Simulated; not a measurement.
# Y2Nb2O8, r2SCAN: a self-consistent calculation at fixed positions

Program: an electronic-structure code (development build), plane waves with its own PAW datasets. The cell is a slab in vacuum. It was generated, and needn't be a real material.

## Input

Lengths are in Å, energies in eV and positions fractional. Keys for the starting density, mixing and convergence are left out.

```yaml
crystal:
  lattice:
    - [5.371808, 0.0, 0.0]
    - [2.677562, -5.946457, 0.0]
    - [0.0, 0.0, 21.00314877]
  atoms:
    - { symbol: "Y", position: [0.741061, 0.920172, 0.51278988] }
    - { symbol: "Y", position: [0.045217, 0.35181, 0.45376996] }
    - { symbol: Nb, position: [0.348629, 0.743606, 0.40470122] }
    - { symbol: Nb, position: [0.402399, 0.531198, 0.56291585] }
    - { symbol: O, position: [0.123822, 0.693831, 0.46617327] }
    - { symbol: O, position: [0.505314, 0.875793, 0.59529878] }
    - { symbol: O, position: [0.654363, 0.579946, 0.49503189] }
    - { symbol: O, position: [0.059223, 0.732167, 0.5929943] }
    - { symbol: O, position: [0.39261, 0.980394, 0.42921815] }
    - { symbol: O, position: [0.951318, 0.145396, 0.54349569] }
    - { symbol: O, position: [0.405927, 0.286113, 0.53098709] }
    - { symbol: O, position: [0.839571, 0.12091, 0.41699426] }
kpoints:
  mp_grid: { grid: [4, 3, 1], shift: [0.5, 0.5, 0.0] }
magnetization:
  spin_polarized: false
scf:
  occupations: { method: fermi_dirac, width: 0.0244 }
  lower_state_search: "off"
hamiltonian:
  pseudopotentials: { kind: paw }
  xc: r2scan
efield:
  axis: 3
  dipole_correction: true
  amplitude: 0.208
basis:
  ecutwfc: 500
```

## Result

- Free energy: -21396.4531 eV per cell, -1783.0378 eV per atom (its zero depends on the PAW datasets)
- Energy extrapolated to zero smearing: -21396.4374 eV per cell
- Valence electrons: 96
- k-points at the start of the run: 6
- Spin: not polarised

Electrons near each atom are the smooth valence density's integral over a sphere (radii in Å: Y 1.40, Nb 1.40, O 0.95). The spheres may overlap, only waves up to 11 Å⁻¹ are summed, and the values aren't ionic charges.

| Atom | Electrons |
|---|---|
| Y 1 | 8.95 |
| Y 2 | 8.83 |
| Nb 3 | 11.89 |
| Nb 4 | 11.90 |
| O 5 | 5.79 |
| O 6 | 5.40 |
| O 7 | 5.72 |
| O 8 | 5.63 |
| O 9 | 5.81 |
| O 10 | 5.45 |
| O 11 | 5.86 |
| O 12 | 5.48 |

Long-wave Fourier components of the smooth valence density, as its integral over the cell times exp(-iG·r), in electrons:

| h k l | d, Å | Re | Im |
|---|---|---|---|
| 0 0 1 | 21.003 | -87.3 | -1.98 |
| 0 0 2 | 10.502 | 64.2 | 2.78 |
| 0 0 3 | 7.001 | -34.7 | -2.05 |
| 0 1 0 | 5.947 | 0.78 | 14.1 |
| 0 1 1 | 5.722 | -0.89 | -14.1 |
| 0 1 -1 | 5.722 | 0.97 | -8.43 |
| 0 0 4 | 5.251 | 7.51 | 0.32 |
| 0 1 2 | 5.175 | -0.76 | 9.00 |
| 0 1 -2 | 5.175 | -3.52 | -0.83 |
| 1 0 0 | 4.898 | -6.18 | -8.65 |
| 1 1 0 | 4.893 | 10.8 | 0.89 |
| 1 0 1 | 4.770 | 3.09 | 4.67 |
| 1 0 -1 | 4.770 | 7.00 | 8.75 |
| 1 1 1 | 4.765 | -16.0 | -3.70 |

This state isn't known to be the ground state.
